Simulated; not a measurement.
# Ga2LiRuNi4Nd2, PBE: a self-consistent calculation at fixed positions

Program: an electronic-structure code (development build), plane waves with its own PAW datasets. The cell is a stack of two films. It was generated, and needn't be a real material.

## Input

Lengths are in Å, energies in eV and positions fractional. Keys for the starting density, mixing and convergence are left out.

```yaml
crystal:
  lattice:
    - [4.982947, 0.011454, -0.004964]
    - [-2.501393, -4.325065, 0.001689]
    - [-0.009133, 0.001685, 9.156588]
  atoms:
    - { symbol: Ga, position: [0.974966, 0.919103, 0.273776] }
    - { symbol: Ga, position: [0.629077, 0.251018, 0.114678] }
    - { symbol: Li, position: [0.952606, 0.911097, 0.033367] }
    - { symbol: Ru, position: [0.299559, 0.57589, 0.191546] }
    - { symbol: Ni, position: [0.696406, 0.635704, 0.482786] }
    - { symbol: Ni, position: [0.188465, 0.123853, 0.473739] }
    - { symbol: Ni, position: [0.011555, 0.784459, 0.787848] }
    - { symbol: Ni, position: [0.173404, 0.630801, 0.47284] }
    - { symbol: Nd, position: [0.69105, 0.137302, 0.706254] }
    - { symbol: Nd, position: [0.347428, 0.458455, 0.863566] }
kpoints:
  mp_grid: { grid: [4, 4, 2], shift: [0.0, 0.5, 0.5] }
magnetization:
  spin_polarized: false
scf:
  occupations: { method: fermi_dirac }
  lower_state_search: "off"
hamiltonian:
  pseudopotentials: { kind: paw }
  xc: pbe
basis:
  ecutwfc: 420
```

## Result

- Free energy: -51664.7753 eV per cell, -5166.4775 eV per atom (its zero depends on the PAW datasets)
- Energy extrapolated to zero smearing: -51664.1315 eV per cell
- Valence electrons: 145
- k-points at the start of the run: 16
- Spin: not polarised

Electrons near each atom are the smooth valence density's integral over a sphere (radii in Å: Ga 1.40, Li 1.40, Ru 1.40, Ni 1.38, Nd 1.40). The spheres may overlap, only waves up to 11 Å⁻¹ are summed, and the values aren't ionic charges.

| Atom | Electrons |
|---|---|
| Ga 1 | 12.25 |
| Ga 2 | 11.72 |
| Li 3 | 3.00 |
| Ru 4 | 14.72 |
| Ni 5 | 17.52 |
| Ni 6 | 17.70 |
| Ni 7 | 17.47 |
| Ni 8 | 17.44 |
| Nd 9 | 11.56 |
| Nd 10 | 11.61 |

Long-wave Fourier components of the smooth valence density, as its integral over the cell times exp(-iG·r), in electrons:

| h k l | d, Å | Re | Im |
|---|---|---|---|
| 0 0 1 | 9.157 | -27.1 | -4.07 |
| 0 0 2 | 4.578 | 5.30 | 8.57 |
| 1 -1 0 | 4.325 | 16.9 | -13.6 |
| 0 1 0 | 4.319 | -9.19 | 19.4 |
| 1 0 0 | 4.308 | 16.4 | -15.3 |
| 1 -1 -1 | 3.913 | -21.2 | 11.0 |
| 1 -1 1 | 3.908 | -2.62 | 0.32 |
| 0 1 -1 | 3.907 | 1.48 | -17.1 |
| 0 1 1 | 3.906 | -1.81 | -9.51 |
| 1 0 -1 | 3.901 | -4.32 | 3.75 |
| 1 0 1 | 3.895 | -20.6 | 11.7 |
| 1 -1 -2 | 3.146 | 2.91 | -24.3 |
| 0 1 -2 | 3.142 | 3.02 | -3.14 |
| 1 -1 2 | 3.142 | 14.6 | 18.8 |

This state isn't known to be the ground state.
